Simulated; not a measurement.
# NbCrF6, PBE with on-site exact exchange: a self-consistent calculation at fixed positions

Program: an electronic-structure code (development build), plane waves with its own PAW datasets. The cell is strained, with displaced atoms. It was generated, and needn't be a real material.

## Input

Lengths are in Å, energies in eV and positions fractional. Keys for the starting density, mixing and convergence are left out.

```yaml
crystal:
  lattice:
    - [0.010069, 5.511555, 0.008594]
    - [5.451034, 0.010069, 0.006953]
    - [2.725247, 2.754256, -4.167125]
  atoms:
    - { symbol: Nb, position: [0.001309, 0.982811, 0.017709], spin: 0.3 }
    - { symbol: Cr, position: [0.515771, 0.52826, 0.99558], spin: 0.9 }
    - { symbol: F, position: [0.268912, 0.245156, 0.987941] }
    - { symbol: F, position: [0.240022, 0.727341, 0.006485] }
    - { symbol: F, position: [0.786373, 0.743504, 0.973363] }
    - { symbol: F, position: [0.755428, 0.23108, 0.011203] }
    - { symbol: F, position: [0.241764, 0.230886, 0.565859] }
    - { symbol: F, position: [0.789852, 0.812704, 0.426229] }
kpoints:
  mp_grid: { grid: [4, 4, 4], shift: [0.0, 0.0, 0.5] }
magnetization:
  spin_polarized: true
scf:
  occupations: { method: fermi_dirac }
hamiltonian:
  pseudopotentials: { kind: paw }
  xc: pbe
  hubbard:
    projectors: all-electron-ortho-atomic
    sites: [{ species: Cr, l: d, exx: { coeff: 0.31 } }]
basis:
  ecutwfc: 420
```

## Result

- Free energy: -12778.4033 eV per cell, -1597.3004 eV per atom (its zero depends on the PAW datasets)
- Energy extrapolated to zero smearing: -12778.3845 eV per cell
- Valence electrons: 69
- k-points at the start of the run: 32
- Spin: collinear
- Total spin moment of the cell: about 3.0 μB

Electrons near each atom are the smooth valence density's integral over a sphere (radii in Å: Nb 1.40, Cr 1.40, F 0.96). The spheres may overlap, only waves up to 11 Å⁻¹ are summed, and the values aren't ionic charges. The spin moments are the program's own, from other spheres that don't overlap.

| Atom | Electrons | Spin moment, μB |
|---|---|---|
| Nb 1 | 12.94 | -0.33 |
| Cr 2 | 13.64 | 2.87 |
| F 3 | 6.78 | -0.03 |
| F 4 | 6.85 | -0.01 |
| F 5 | 6.85 | 0.00 |
| F 6 | 6.80 | -0.03 |
| F 7 | 6.77 | 0.02 |
| F 8 | 6.88 | 0.02 |

Eigenvalues of the Hubbard occupation matrices (spin up; spin down):

- Cr 2 3d: 0.14 0.95 0.98 0.98 0.98; 0.03 0.04 0.06 0.07 0.12

Long-wave Fourier components of the smooth valence density, as its integral over the cell times exp(-iG·r), in electrons:

| h k l | d, Å | Re | Im |
|---|---|---|---|
| 1 0 0 | 4.606 | 1.21 | 0.65 |
| 1 0 1 | 4.593 | 2.44 | -0.54 |
| 0 1 0 | 4.570 | 1.05 | 2.38 |
| 0 1 1 | 4.559 | -0.62 | 1.28 |
| 0 0 1 | 4.175 | 33.2 | -0.10 |
| 1 1 1 | 3.883 | 30.4 | -4.00 |
| 1 -1 0 | 3.869 | 30.7 | -0.78 |
| 1 1 0 | 2.849 | 5.46 | 3.46 |
| 1 -1 -1 | 2.838 | 4.68 | -2.49 |
| 1 1 2 | 2.837 | 5.75 | -1.78 |
| 1 -1 1 | 2.837 | 6.12 | -0.12 |
| 2 0 1 | 2.756 | 4.39 | -1.46 |
| 0 2 1 | 2.725 | 3.99 | -8.92 |
| 1 0 -1 | 2.488 | -6.78 | 2.07 |

This state isn't known to be the ground state.
